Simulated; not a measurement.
# Ni2N2, HSE06: a self-consistent calculation at fixed positions

Program: an electronic-structure code (development build), plane waves with its own PAW datasets. The cell is a known structure type with other elements put in, at an estimated volume. It was generated, and needn't be a real material.

## Input

Lengths are in Å, energies in eV and positions fractional. Keys for the starting density, mixing and convergence are left out.

```yaml
crystal:
  lattice:
    - [2.28055657, 1.66651062, 0.0]
    - [2.28055657, -1.66651062, 0.0]
    - [0.82778244, 0.0, -4.92549031]
  atoms:
    - { symbol: Ni, position: [0.5, 0.0, 0.0], spin: 2.0 }
    - { symbol: Ni, position: [0.0, 0.5, 0.5], spin: -2.0 }
    - { symbol: "N", position: [0.4184, 0.5816, 0.75] }
    - { symbol: "N", position: [0.5816, 0.4184, 0.25] }
kpoints:
  mp_grid: { grid: [7, 7, 4], shift: [0, 0, 0] }
magnetization:
  spin_polarized: true
scf:
  occupations: { method: fermi_dirac }
hamiltonian:
  pseudopotentials: { kind: paw }
  xc: hse06
basis:
  ecutwfc: 420
```

## Result

- Free energy: -12440.7261 eV per cell, -3110.1815 eV per atom (its zero depends on the PAW datasets)
- Energy extrapolated to zero smearing: -12440.7222 eV per cell
- Valence electrons: 46
- k-points at the start of the run: 99
- Spin: collinear
- Total spin moment of the cell: about 0.0 μB

Electrons near each atom are the smooth valence density's integral over a sphere (radii in Å: Ni 1.38, N 1.02). The spheres may overlap, only waves up to 11 Å⁻¹ are summed, and the values aren't ionic charges. The spin moments are the program's own, from other spheres that don't overlap.

| Atom | Electrons | Spin moment, μB |
|---|---|---|
| Ni 1 | 18.36 | 0.89 |
| Ni 2 | 18.36 | -0.89 |
| N 3 | 4.98 | 0.00 |
| N 4 | 4.98 | 0.00 |

Long-wave Fourier components of the smooth valence density, as its integral over the cell times exp(-iG·r), in electrons:

| h k l | d, Å | Re | Im |
|---|---|---|---|
| 0 1 0 | 2.678 | -5.45 | 0.00 |
| 1 0 0 | 2.678 | -5.45 | 0.00 |
| 0 0 2 | 2.463 | 18.5 | 0.00 |
| 0 1 1 | 2.457 | 21.5 | 0.00 |
| 1 0 1 | 2.457 | -21.5 | 0.00 |
| 0 1 -1 | 2.261 | 25.4 | 0.00 |
| 1 0 -1 | 2.261 | -25.4 | 0.00 |
| 1 1 0 | 2.249 | -17.8 | 0.00 |
| 0 1 2 | 1.909 | 3.32 | 0.00 |
| 1 0 2 | 1.909 | 3.32 | 0.00 |
| 1 1 2 | 1.817 | -22.4 | 0.00 |
| 0 1 -2 | 1.730 | 2.44 | 0.00 |
| 1 0 -2 | 1.730 | 2.44 | 0.00 |
| 1 -1 0 | 1.667 | -16.3 | 0.00 |

This state isn't known to be the ground state.
